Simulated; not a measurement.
# Cd4Nd2Rh2, a composed functional: a self-consistent calculation at fixed positions

Program: an electronic-structure code (development build), plane waves with its own PAW datasets. The cell is a known structure type with other elements put in, at an estimated volume. It was generated, and needn't be a real material.

## Input

Lengths are in Å, energies in eV and positions fractional. Keys for the starting density, mixing and convergence are left out.

```yaml
crystal:
  lattice:
    - [4.290715, 0.0, 0.0]
    - [0.0, 4.290715, 0.0]
    - [0.0, 0.0, 9.192126]
  atoms:
    - { symbol: Cd, position: [0.25, 0.25, 0.8174] }
    - { symbol: Cd, position: [0.75, 0.75, 0.1826] }
    - { symbol: Nd, position: [0.75, 0.75, 0.7617] }
    - { symbol: Nd, position: [0.25, 0.25, 0.2383] }
    - { symbol: Cd, position: [0.75, 0.25, 0.5] }
    - { symbol: Cd, position: [0.25, 0.75, 0.5] }
    - { symbol: Rh, position: [0.75, 0.25, 0.0] }
    - { symbol: Rh, position: [0.25, 0.75, 0.0] }
kpoints:
  mp_grid: { grid: [4, 4, 2], shift: [0.0, 0.0, 0.0] }
magnetization:
  spin_polarized: false
scf:
  occupations: { method: cold, width: 0.0158 }
  lower_state_search: "off"
hamiltonian:
  pseudopotentials: { kind: paw }
  xc:
    exchange: { pbe: { weight: 1.0, kappa: 0.94, mu: 0.1172 } }
    correlation: pbe
basis:
  ecutwfc: 420
```

## Result

- Free energy: -59766.9689 eV per cell, -7470.8711 eV per atom (its zero depends on the PAW datasets)
- Energy extrapolated to zero smearing: -59766.9677 eV per cell
- Valence electrons: 142
- k-points at the start of the run: 12
- Spin: not polarised

Electrons near each atom are the smooth valence density's integral over a sphere (radii in Å: Cd 1.40, Nd 1.40, Rh 1.40). The spheres may overlap, only waves up to 11 Å⁻¹ are summed, and the values aren't ionic charges.

| Atom | Electrons |
|---|---|
| Cd 1 | 18.99 |
| Cd 2 | 18.99 |
| Nd 3 | 11.60 |
| Nd 4 | 11.60 |
| Cd 5 | 18.78 |
| Cd 6 | 18.78 |
| Rh 7 | 16.21 |
| Rh 8 | 16.21 |

Long-wave Fourier components of the smooth valence density, as its integral over the cell times exp(-iG·r), in electrons:

| h k l | d, Å | Re | Im |
|---|---|---|---|
| 0 0 1 | 9.192 | 11.8 | 0.00 |
| 0 0 2 | 4.596 | 19.6 | 0.00 |
| 0 1 1 | 3.888 | 11.3 | 0.00 |
| 0 1 -1 | 3.888 | -11.3 | 0.00 |
| 1 0 1 | 3.888 | 11.3 | 0.00 |
| 1 0 -1 | 3.888 | -11.3 | 0.00 |
| 0 1 2 | 3.136 | 18.6 | 0.00 |
| 0 1 -2 | 3.136 | -18.6 | 0.00 |
| 1 0 2 | 3.136 | 18.6 | 0.00 |
| 1 0 -2 | 3.136 | -18.6 | 0.00 |
| 0 0 3 | 3.064 | -34.4 | 0.00 |
| 1 1 0 | 3.034 | 8.41 | 0.00 |
| 1 -1 0 | 3.034 | -8.41 | 0.00 |
| 1 1 1 | 2.881 | -17.1 | 0.00 |

This state isn't known to be the ground state.
